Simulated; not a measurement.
# LaO3Fe, HSE06: a self-consistent calculation at fixed positions

Program: an electronic-structure code (development build), plane waves with its own PAW datasets. The cell is a known structure type with other elements put in, at an estimated volume. It was generated, and needn't be a real material.

## Input

Lengths are in Å, energies in eV and positions fractional. Keys for the starting density, mixing and convergence are left out.

```yaml
crystal:
  lattice:
    - [3.812841, 0.0, 0.0]
    - [0.0, 3.812841, 0.0]
    - [0.0, 0.0, 3.812841]
  atoms:
    - { symbol: La, position: [0.0, 0.0, 0.0], spin: 0.0 }
    - { symbol: O, position: [0.5, 0.5, 0.0], spin: 0.0 }
    - { symbol: O, position: [0.0, 0.5, 0.5], spin: 0.0 }
    - { symbol: O, position: [0.5, 0.0, 0.5], spin: 0.0 }
    - { symbol: Fe, position: [0.5, 0.5, 0.5], spin: 4.0 }
kpoints:
  mp_grid: { grid: [5, 5, 5], shift: [0, 0, 0] }
magnetization:
  spin_polarized: true
scf:
  occupations: { method: cold, width: 0.0664 }
hamiltonian:
  pseudopotentials: { kind: paw }
  xc: hse06
basis:
  ecutwfc: 420
```

## Result

- Free energy: -12440.2893 eV per cell, -2488.0579 eV per atom (its zero depends on the PAW datasets)
- Energy extrapolated to zero smearing: -12440.2893 eV per cell
- Valence electrons: 45
- k-points at the start of the run: 10
- Spin: collinear
- Total spin moment of the cell: about 5.0 μB

Electrons near each atom are the smooth valence density's integral over a sphere (radii in Å: La 1.40, O 0.95, Fe 1.40). The spheres may overlap, only waves up to 11 Å⁻¹ are summed, and the values aren't ionic charges. The spin moments are the program's own, from other spheres that don't overlap.

| Atom | Electrons | Spin moment, μB |
|---|---|---|
| La 1 | 8.09 | 0.00 |
| O 2 | 5.83 | 0.21 |
| O 3 | 5.83 | 0.21 |
| O 4 | 5.83 | 0.21 |
| Fe 5 | 16.85 | 3.97 |

Long-wave Fourier components of the smooth valence density, as its integral over the cell times exp(-iG·r), in electrons:

| h k l | d, Å | Re | Im |
|---|---|---|---|
| 0 0 1 | 3.813 | -12.1 | 0.00 |
| 0 1 0 | 3.813 | -12.1 | 0.00 |
| 1 0 0 | 3.813 | -12.1 | 0.00 |
| 0 1 1 | 2.696 | 9.52 | 0.00 |
| 0 1 -1 | 2.696 | 9.52 | 0.00 |
| 1 0 1 | 2.696 | 9.52 | 0.00 |
| 1 0 -1 | 2.696 | 9.52 | 0.00 |
| 1 1 0 | 2.696 | 9.52 | 0.00 |
| 1 -1 0 | 2.696 | 9.52 | 0.00 |
| 1 1 1 | 2.201 | 3.35 | 0.00 |
| 1 1 -1 | 2.201 | 3.35 | 0.00 |
| 1 -1 1 | 2.201 | 3.35 | 0.00 |
| 1 -1 -1 | 2.201 | 3.35 | 0.00 |
| 0 0 2 | 1.906 | 17.6 | 0.00 |

This state isn't known to be the ground state. A hybrid can settle in a wrong state on a partly filled d or f shell, so these values are doubtful.
